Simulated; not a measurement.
# As4Cu2Ho2, PBE: a self-consistent calculation at fixed positions

Program: an electronic-structure code (development build), plane waves with its own PAW datasets. The cell matches entry 1531901 of the Crystallography Open Database, at 0.985 times its volume per atom.

## Input

Lengths are in Å, energies in eV and positions fractional. Keys for the starting density, mixing and convergence are left out.

```yaml
crystal:
  lattice:
    - [3.854608, 0.0, 0.0]
    - [0.0, 3.854608, 0.0]
    - [0.0, 0.0, 9.777809]
  atoms:
    - { symbol: As, position: [0.75, 0.25, 0.0] }
    - { symbol: As, position: [0.25, 0.75, 0.0] }
    - { symbol: As, position: [0.25, 0.25, 0.66203] }
    - { symbol: As, position: [0.75, 0.75, 0.33797] }
    - { symbol: Cu, position: [0.75, 0.25, 0.5] }
    - { symbol: Cu, position: [0.25, 0.75, 0.5] }
    - { symbol: Ho, position: [0.25, 0.25, 0.23719] }
    - { symbol: Ho, position: [0.75, 0.75, 0.76281] }
kpoints:
  mp_grid: { grid: [5, 5, 2], shift: [0.5, 0.5, 0.0] }
magnetization:
  spin_polarized: false
scf:
  occupations: { method: fermi_dirac }
  lower_state_search: "off"
hamiltonian:
  pseudopotentials: { kind: paw }
  xc: pbe
basis:
  ecutwfc: 420
```

## Result

- Free energy: -55314.8120 eV per cell, -6914.3515 eV per atom (its zero depends on the PAW datasets)
- Energy extrapolated to zero smearing: -55314.1725 eV per cell
- Valence electrons: 140
- k-points at the start of the run: 12
- Spin: not polarised

Electrons near each atom are the smooth valence density's integral over a sphere (radii in Å: As 1.40, Cu 1.40, Ho 1.40). The spheres may overlap, only waves up to 11 Å⁻¹ are summed, and the values aren't ionic charges.

| Atom | Electrons |
|---|---|
| As 1 | 14.06 |
| As 2 | 14.06 |
| As 3 | 14.30 |
| As 4 | 14.30 |
| Cu 5 | 18.73 |
| Cu 6 | 18.73 |
| Ho 7 | 19.04 |
| Ho 8 | 19.04 |

Long-wave Fourier components of the smooth valence density, as its integral over the cell times exp(-iG·r), in electrons:

| h k l | d, Å | Re | Im |
|---|---|---|---|
| 0 0 1 | 9.778 | -20.1 | 0.00 |
| 0 0 2 | 4.889 | 13.6 | 0.00 |
| 0 1 1 | 3.586 | -11.1 | 0.00 |
| 0 1 -1 | 3.586 | 11.1 | 0.00 |
| 1 0 1 | 3.586 | -11.1 | 0.00 |
| 1 0 -1 | 3.586 | 11.1 | 0.00 |
| 0 0 3 | 3.259 | 5.14 | 0.00 |
| 0 1 2 | 3.027 | -22.5 | 0.00 |
| 0 1 -2 | 3.027 | 22.5 | 0.00 |
| 1 0 2 | 3.027 | -22.5 | 0.00 |
| 1 0 -2 | 3.027 | 22.5 | 0.00 |
| 1 1 0 | 2.726 | 2.56 | 0.00 |
| 1 -1 0 | 2.726 | -2.56 | 0.00 |
| 1 1 1 | 2.626 | -1.32 | 0.00 |

This state isn't known to be the ground state.
